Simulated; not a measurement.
# Te2CaZn2, PBE: a self-consistent calculation at fixed positions

Program: an electronic-structure code (development build), plane waves with its own PAW datasets. The cell is a known structure type with other elements put in, then strained and with its atoms displaced. It was generated, and needn't be a real material.

## Input

Lengths are in Å, energies in eV and positions fractional. Keys for the starting density, mixing and convergence are left out.

```yaml
crystal:
  lattice:
    - [-0.097195, 4.503153, 0.061391]
    - [4.63557, -0.097195, 0.090334]
    - [2.152784, 2.123871, -5.633361]
  atoms:
    - { symbol: Te, position: [0.34459, 0.383399, 0.217762] }
    - { symbol: Te, position: [0.62967, 0.662732, 0.772491] }
    - { symbol: Ca, position: [0.033247, 0.022291, 0.976189] }
    - { symbol: Zn, position: [0.774475, 0.267586, 0.496104] }
    - { symbol: Zn, position: [0.19661, 0.703219, 0.498853] }
kpoints:
  mp_grid: { grid: [4, 4, 3], shift: [0.5, 0.5, 0.5] }
magnetization:
  spin_polarized: false
scf:
  occupations: { method: fermi_dirac }
  lower_state_search: "off"
hamiltonian:
  pseudopotentials: { kind: paw }
  xc: pbe
basis:
  ecutwfc: 420
```

## Result

- Free energy: -22414.1509 eV per cell, -4482.8302 eV per atom (its zero depends on the PAW datasets)
- Energy extrapolated to zero smearing: -22414.1128 eV per cell
- Valence electrons: 66
- k-points at the start of the run: 24
- Spin: not polarised

Electrons near each atom are the smooth valence density's integral over a sphere (radii in Å: Te 1.40, Ca 1.40, Zn 1.40). The spheres may overlap, only waves up to 11 Å⁻¹ are summed, and the values aren't ionic charges.

| Atom | Electrons |
|---|---|
| Te 1 | 14.32 |
| Te 2 | 14.30 |
| Ca 3 | 8.39 |
| Zn 4 | 11.29 |
| Zn 5 | 11.30 |

Long-wave Fourier components of the smooth valence density, as its integral over the cell times exp(-iG·r), in electrons:

| h k l | d, Å | Re | Im |
|---|---|---|---|
| 0 0 1 | 5.704 | -8.80 | 1.03 |
| 0 1 0 | 4.352 | -12.2 | 0.86 |
| 0 1 1 | 4.230 | -9.73 | 2.84 |
| 1 0 0 | 4.227 | -3.22 | -2.26 |
| 1 0 1 | 4.145 | -18.1 | -3.20 |
| 1 -1 0 | 3.299 | 8.00 | 4.13 |
| 1 1 1 | 3.159 | 8.46 | -4.86 |
| 0 1 -1 | 2.999 | 20.8 | -3.44 |
| 1 0 -1 | 2.946 | 13.2 | -1.64 |
| 0 1 2 | 2.881 | 8.42 | -0.01 |
| 1 -1 1 | 2.865 | 25.0 | 1.53 |
| 1 0 2 | 2.864 | 14.8 | 1.76 |
| 0 0 2 | 2.852 | 4.59 | 1.06 |
| 1 -1 -1 | 2.846 | 24.2 | -0.91 |

This state isn't known to be the ground state.
